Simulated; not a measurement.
# Pb4O4H4Cs4, r2SCAN: a self-consistent calculation at fixed positions

Program: an electronic-structure code (development build), plane waves with its own PAW datasets. The cell is a known structure type with other elements put in, at an estimated volume. It was generated, and needn't be a real material.

## Input

Lengths are in Å, energies in eV and positions fractional. Keys for the starting density, mixing and convergence are left out.

```yaml
crystal:
  lattice:
    - [7.896309, 0.0, 0.0]
    - [0.0, 4.249398, 0.0]
    - [0.0, 0.0, 10.568645]
  atoms:
    - { symbol: Pb, position: [0.8194, 0.25, 0.58142] }
    - { symbol: Pb, position: [0.6806, 0.75, 0.08142] }
    - { symbol: Pb, position: [0.3194, 0.25, 0.91858] }
    - { symbol: Pb, position: [0.1806, 0.75, 0.41858] }
    - { symbol: O, position: [0.881, 0.75, 0.473] }
    - { symbol: O, position: [0.619, 0.25, 0.973] }
    - { symbol: O, position: [0.381, 0.75, 0.027] }
    - { symbol: O, position: [0.119, 0.25, 0.527] }
    - { symbol: H, position: [0.76, 0.75, 0.41] }
    - { symbol: H, position: [0.74, 0.25, 0.91] }
    - { symbol: H, position: [0.26, 0.75, 0.09] }
    - { symbol: H, position: [0.24, 0.25, 0.59] }
    - { symbol: Cs, position: [0.5471, 0.25, 0.3206] }
    - { symbol: Cs, position: [0.9529, 0.75, 0.8206] }
    - { symbol: Cs, position: [0.0471, 0.25, 0.1794] }
    - { symbol: Cs, position: [0.4529, 0.75, 0.6794] }
kpoints:
  mp_grid: { grid: [3, 4, 2], shift: [0.0, 0.0, 0.5] }
magnetization:
  spin_polarized: false
scf:
  occupations: { method: methfessel_paxton, width: 0.285 }
  lower_state_search: "off"
hamiltonian:
  pseudopotentials: { kind: paw }
  xc: r2scan
basis:
  ecutwfc: 500
```

## Result

- Free energy: -72758.5167 eV per cell, -4547.4073 eV per atom (its zero depends on the PAW datasets)
- Energy extrapolated to zero smearing: -72758.5326 eV per cell
- Valence electrons: 120
- k-points at the start of the run: 6
- Spin: not polarised

Electrons near each atom are the smooth valence density's integral over a sphere (radii in Å: Pb 1.40, O 0.95, H 0.66, Cs 1.40). The spheres may overlap, only waves up to 11 Å⁻¹ are summed, and the values aren't ionic charges.

| Atom | Electrons |
|---|---|
| Pb 1 | 12.01 |
| Pb 2 | 12.01 |
| Pb 3 | 12.01 |
| Pb 4 | 12.01 |
| O 5 | 5.63 |
| O 6 | 5.63 |
| O 7 | 5.63 |
| O 8 | 5.63 |
| H 9 | 0.70 |
| H 10 | 0.70 |
| H 11 | 0.70 |
| H 12 | 0.70 |
| Cs 13 | 6.73 |
| Cs 14 | 6.73 |
| Cs 15 | 6.73 |
| Cs 16 | 6.73 |

Long-wave Fourier components of the smooth valence density, as its integral over the cell times exp(-iG·r), in electrons:

| h k l | d, Å | Re | Im |
|---|---|---|---|
| 1 0 1 | 6.326 | -22.9 | 0.00 |
| 1 0 -1 | 6.326 | -22.9 | 0.00 |
| 0 0 2 | 5.284 | 29.9 | 0.00 |
| 1 0 2 | 4.392 | 19.3 | 0.00 |
| 1 0 -2 | 4.392 | -19.3 | 0.00 |
| 2 0 0 | 3.948 | -10.6 | 0.00 |
| 0 1 1 | 3.943 | 7.40 | 0.00 |
| 0 1 -1 | 3.943 | -7.40 | 0.00 |
| 2 0 1 | 3.699 | -18.6 | 0.00 |
| 2 0 -1 | 3.699 | 18.6 | 0.00 |
| 1 1 1 | 3.527 | -14.4 | 0.00 |
| 1 1 -1 | 3.527 | -14.4 | 0.00 |
| 1 -1 1 | 3.527 | 14.4 | 0.00 |
| 1 -1 -1 | 3.527 | 14.4 | 0.00 |

This state isn't known to be the ground state.
